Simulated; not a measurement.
# Au4Be4, a composed functional: a self-consistent calculation at fixed positions

Program: an electronic-structure code (development build), plane waves with its own PAW datasets. The cell is a crystal's, with a point defect. It was generated, and needn't be a real material.

## Input

Lengths are in Å, energies in eV and positions fractional. Keys for the starting density, mixing and convergence are left out.

```yaml
crystal:
  lattice:
    - [4.539546, -0.080833, 0.159935]
    - [-0.080833, 4.806677, -0.206246]
    - [0.159935, -0.206246, 4.344467]
  atoms:
    - { symbol: Au, position: [0.14359, 0.124087, 0.140548] }
    - { symbol: Au, position: [0.33446, 0.864393, 0.685404] }
    - { symbol: Be, position: [0.616657, 0.382289, 0.874339] }
    - { symbol: Au, position: [0.882368, 0.633906, 0.319005] }
    - { symbol: Au, position: [0.789895, 0.856923, 0.855859] }
    - { symbol: Be, position: [0.703938, 0.21032, 0.379425] }
    - { symbol: Be, position: [0.34001, 0.666359, 0.175648] }
    - { symbol: Be, position: [0.176204, 0.311485, 0.686372] }
kpoints:
  mp_grid: { grid: [4, 4, 4], shift: [0.0, 0.5, 0.0] }
magnetization:
  spin_polarized: false
scf:
  occupations: { method: gaussian, width: 0.0376 }
  lower_state_search: "off"
hamiltonian:
  pseudopotentials: { kind: paw }
  xc: { exchange: rpw86, correlation: lyp }
basis:
  ecutwfc: 420
```

## Result

- Free energy: -53226.1384 eV per cell, -6653.2673 eV per atom (its zero depends on the PAW datasets)
- Energy extrapolated to zero smearing: -53226.1377 eV per cell
- Valence electrons: 84
- k-points at the start of the run: 32
- Spin: not polarised

Electrons near each atom are the smooth valence density's integral over a sphere (radii in Å: Au 1.40, Be 1.31). The spheres may overlap, only waves up to 11 Å⁻¹ are summed, and the values aren't ionic charges.

| Atom | Electrons |
|---|---|
| Au 1 | 18.55 |
| Au 2 | 18.68 |
| Be 3 | 2.11 |
| Au 4 | 18.43 |
| Au 5 | 18.82 |
| Be 6 | 2.26 |
| Be 7 | 2.54 |
| Be 8 | 2.18 |

Long-wave Fourier components of the smooth valence density, as its integral over the cell times exp(-iG·r), in electrons:

| h k l | d, Å | Re | Im |
|---|---|---|---|
| 0 1 0 | 4.790 | 18.8 | 22.3 |
| 1 0 0 | 4.529 | 15.3 | -0.19 |
| 0 0 1 | 4.324 | 6.54 | 0.44 |
| 0 1 -1 | 3.361 | 24.2 | -20.9 |
| 1 -1 0 | 3.341 | 11.4 | -11.1 |
| 1 1 0 | 3.243 | -16.0 | -12.7 |
| 1 0 1 | 3.243 | 5.48 | -15.6 |
| 0 1 1 | 3.077 | -3.40 | 7.22 |
| 1 0 -1 | 3.024 | 4.15 | 18.2 |
| 1 -1 1 | 2.801 | 5.31 | -2.47 |
| 1 1 -1 | 2.607 | 3.09 | -5.62 |
| 1 1 1 | 2.582 | -5.48 | 9.33 |
| 1 -1 -1 | 2.510 | 26.5 | 15.1 |
| 0 2 0 | 2.395 | -4.79 | -0.14 |

This state isn't known to be the ground state.
